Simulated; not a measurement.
# FHo4, r2SCAN: a self-consistent calculation at fixed positions

Program: an electronic-structure code (development build), plane waves with its own PAW datasets. The system is an isolated atom, molecule or cluster in a periodic box.

## Input

Lengths are in Å, energies in eV and positions fractional. Keys for the starting density, mixing and convergence are left out.

```yaml
crystal:
  lattice:
    - [14.213728, 0.0, 0.0]
    - [0.0, 14.213728, 0.0]
    - [0.0, 0.0, 14.213728]
  atoms:
    - { symbol: F, position: [0.5, 0.5, 0.5] }
    - { symbol: Ho, position: [0.363209061, 0.5, 0.419638035] }
    - { symbol: Ho, position: [0.5, 0.363209061, 0.580361965] }
    - { symbol: Ho, position: [0.5, 0.636790939, 0.580361965] }
    - { symbol: Ho, position: [0.636790939, 0.5, 0.419638035] }
kpoints:
  mp_grid: { grid: [1, 1, 1], shift: [0.0, 0.0, 0.0] }
magnetization:
  spin_polarized: false
scf:
  occupations: { method: fermi_dirac, width: 0.0814 }
  lower_state_search: standard
hamiltonian:
  pseudopotentials: { kind: paw }
  xc: r2scan
basis:
  ecutwfc: 500
```

## Result

- Free energy: -46116.0961 eV per cell, -9223.2192 eV per atom (its zero depends on the PAW datasets)
- Energy extrapolated to zero smearing: -46115.4180 eV per cell
- Valence electrons: 91
- k-points at the start of the run: 1
- Spin: not polarised

Electrons near each atom are the smooth valence density's integral over a sphere (radii in Å: F 0.96, Ho 1.40). The spheres may overlap, only waves up to 11 Å⁻¹ are summed, and the values aren't ionic charges.

| Atom | Electrons |
|---|---|
| F 1 | 6.83 |
| Ho 2 | 18.85 |
| Ho 3 | 18.85 |
| Ho 4 | 18.85 |
| Ho 5 | 18.85 |

Long-wave Fourier components of the smooth valence density, as its integral over the cell times exp(-iG·r), in electrons:

| h k l | d, Å | Re | Im |
|---|---|---|---|
| 0 0 1 | 14.214 | -78.4 | 0.00 |
| 0 1 0 | 14.214 | -74.4 | 0.00 |
| 1 0 0 | 14.214 | -74.4 | 0.00 |
| 0 1 1 | 10.051 | 64.3 | 6.48 |
| 0 1 -1 | 10.051 | 64.3 | -6.48 |
| 1 0 1 | 10.051 | 64.3 | -6.48 |
| 1 0 -1 | 10.051 | 64.3 | 6.48 |
| 1 1 0 | 10.051 | 58.9 | 0.00 |
| 1 -1 0 | 10.051 | 58.9 | 0.00 |
| 1 1 1 | 8.206 | -51.2 | 0.00 |
| 1 1 -1 | 8.206 | -51.2 | 0.00 |
| 1 -1 1 | 8.206 | -51.2 | 0.00 |
| 1 -1 -1 | 8.206 | -51.2 | 0.00 |
| 0 0 2 | 7.107 | 47.1 | 0.00 |

This state isn't known to be the ground state.
